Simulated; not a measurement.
# Pb2F4Sb, a composed functional: a self-consistent calculation at fixed positions

Program: an electronic-structure code (development build), plane waves with its own PAW datasets. The cell is a crystal's, with a point defect. It was generated, and needn't be a real material.

## Input

Lengths are in Å, energies in eV and positions fractional. Keys for the starting density, mixing and convergence are left out.

```yaml
crystal:
  lattice:
    - [-3.109505, 6.14016, 3.1978]
    - [3.153036, 0.051237, 3.138857]
    - [3.1685, 3.081691, 0.035772]
  atoms:
    - { symbol: Pb, position: [0.003931, 0.010027, 0.972717] }
    - { symbol: Pb, position: [0.500455, 0.48396, 0.017726] }
    - { symbol: F, position: [0.14105, 0.395705, 0.238411] }
    - { symbol: F, position: [0.613952, 0.883675, 0.256827] }
    - { symbol: F, position: [0.38254, 0.114337, 0.743695] }
    - { symbol: F, position: [0.871693, 0.642105, 0.761394] }
    - { symbol: Sb, position: [0.778495, 0.320313, 0.412216] }
kpoints:
  mp_grid: { grid: [3, 5, 5], shift: [0.5, 0.5, 0.5] }
magnetization:
  spin_polarized: false
scf:
  occupations: { method: gaussian, width: 0.0166 }
  lower_state_search: "off"
hamiltonian:
  pseudopotentials: { kind: paw }
  xc: { exchange: { pbe: 0.38, b88: 0.62 }, correlation: lyp }
total_charge: 2
basis:
  ecutwfc: 420
```

## Result

- Free energy: -33587.5983 eV per cell, -4798.2283 eV per atom (its zero depends on the PAW datasets)
- Energy extrapolated to zero smearing: -33587.5978 eV per cell
- Valence electrons: 69
- k-points at the start of the run: 38
- Spin: not polarised

Electrons near each atom are the smooth valence density's integral over a sphere (radii in Å: Pb 1.40, F 0.96, Sb 1.40). The spheres may overlap, only waves up to 11 Å⁻¹ are summed, and the values aren't ionic charges.

| Atom | Electrons |
|---|---|
| Pb 1 | 11.65 |
| Pb 2 | 11.61 |
| F 3 | 6.56 |
| F 4 | 6.60 |
| F 5 | 6.56 |
| F 6 | 6.62 |
| Sb 7 | 12.61 |

Long-wave Fourier components of the smooth valence density, as its integral over the cell times exp(-iG·r), in electrons:

| h k l | d, Å | Re | Im |
|---|---|---|---|
| 1 0 0 | 7.212 | 1.12 | 12.1 |
| 0 1 1 | 3.809 | -2.48 | 12.3 |
| 0 1 0 | 3.750 | -3.82 | -9.55 |
| 1 0 1 | 3.701 | 3.63 | -6.67 |
| 1 1 1 | 3.640 | 8.04 | 1.32 |
| 2 0 0 | 3.606 | 8.01 | 3.17 |
| 0 0 1 | 3.584 | 9.02 | -4.71 |
| 1 -1 0 | 3.560 | 6.78 | -3.06 |
| 1 -1 -1 | 3.150 | 2.03 | -4.48 |
| 1 1 0 | 3.135 | 0.56 | -3.60 |
| 2 0 1 | 3.062 | 1.70 | 2.37 |
| 2 1 1 | 2.881 | -1.73 | -9.15 |
| 1 0 -1 | 2.873 | -4.07 | -8.68 |
| 2 -1 0 | 2.826 | 2.92 | -7.03 |

This state isn't known to be the ground state.
